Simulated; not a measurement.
# IrCo6Ba2Ca, a composed functional: a self-consistent calculation at fixed positions

Program: an electronic-structure code (development build), plane waves with its own PAW datasets. The cell is a known structure type with other elements put in, at an estimated volume. It was generated, and needn't be a real material.

## Input

Lengths are in Å, energies in eV and positions fractional. Keys for the starting density, mixing and convergence are left out.

```yaml
crystal:
  lattice:
    - [0.0, 4.3644, 4.3644]
    - [4.3644, 0.0, 4.3644]
    - [4.3644, 4.3644, 0.0]
  atoms:
    - { symbol: Ir, position: [0.5, 0.5, 0.5] }
    - { symbol: Co, position: [0.7326, 0.2674, 0.2674] }
    - { symbol: Co, position: [0.2674, 0.7326, 0.2674] }
    - { symbol: Co, position: [0.2674, 0.7326, 0.7326] }
    - { symbol: Co, position: [0.7326, 0.2674, 0.7326] }
    - { symbol: Co, position: [0.2674, 0.2674, 0.7326] }
    - { symbol: Co, position: [0.7326, 0.7326, 0.2674] }
    - { symbol: Ba, position: [0.25, 0.25, 0.25] }
    - { symbol: Ba, position: [0.75, 0.75, 0.75] }
    - { symbol: Ca, position: [0.0, 0.0, 0.0] }
kpoints:
  mp_grid: { grid: [4, 4, 4], shift: [0.0, 0.0, 0.0] }
magnetization:
  spin_polarized: false
scf:
  occupations: { method: gaussian, width: 0.0595 }
  lower_state_search: "off"
hamiltonian:
  pseudopotentials: { kind: paw }
  xc:
    exchange: { pbe: { weight: 1.0, kappa: 1.261, mu: 0.143 } }
    correlation: pbesol
basis:
  ecutwfc: 420
```

## Result

- Free energy: -56008.2847 eV per cell, -5600.8285 eV per atom (its zero depends on the PAW datasets)
- Energy extrapolated to zero smearing: -56008.2728 eV per cell
- Valence electrons: 149
- k-points at the start of the run: 8
- Spin: not polarised

Electrons near each atom are the smooth valence density's integral over a sphere (radii in Å: Ir 1.40, Co 1.39, Ba 1.40, Ca 1.40). The spheres may overlap, only waves up to 11 Å⁻¹ are summed, and the values aren't ionic charges.

| Atom | Electrons |
|---|---|
| Ir 1 | 18.27 |
| Co 2 | 17.23 |
| Co 3 | 17.23 |
| Co 4 | 17.23 |
| Co 5 | 17.23 |
| Co 6 | 17.23 |
| Co 7 | 17.23 |
| Ba 8 | 7.54 |
| Ba 9 | 7.54 |
| Ca 10 | 9.50 |

Long-wave Fourier components of the smooth valence density, as its integral over the cell times exp(-iG·r), in electrons:

| h k l | d, Å | Re | Im |
|---|---|---|---|
| 0 0 1 | 5.040 | -15.9 | 0.00 |
| 0 1 0 | 5.040 | -15.9 | 0.00 |
| 1 0 0 | 5.040 | -15.9 | 0.00 |
| 1 1 1 | 5.040 | -15.9 | 0.00 |
| 0 1 1 | 4.364 | 38.5 | 0.00 |
| 1 0 1 | 4.364 | 38.5 | 0.00 |
| 1 1 0 | 4.364 | 38.5 | 0.00 |
| 0 1 -1 | 3.086 | -1.29 | 0.00 |
| 1 0 -1 | 3.086 | -1.29 | 0.00 |
| 1 1 2 | 3.086 | -1.29 | 0.00 |
| 1 2 1 | 3.086 | -1.29 | 0.00 |
| 1 -1 0 | 3.086 | -1.29 | 0.00 |
| 2 1 1 | 3.086 | -1.29 | 0.00 |
| 0 1 2 | 2.632 | -1.07 | 0.00 |

This state isn't known to be the ground state.
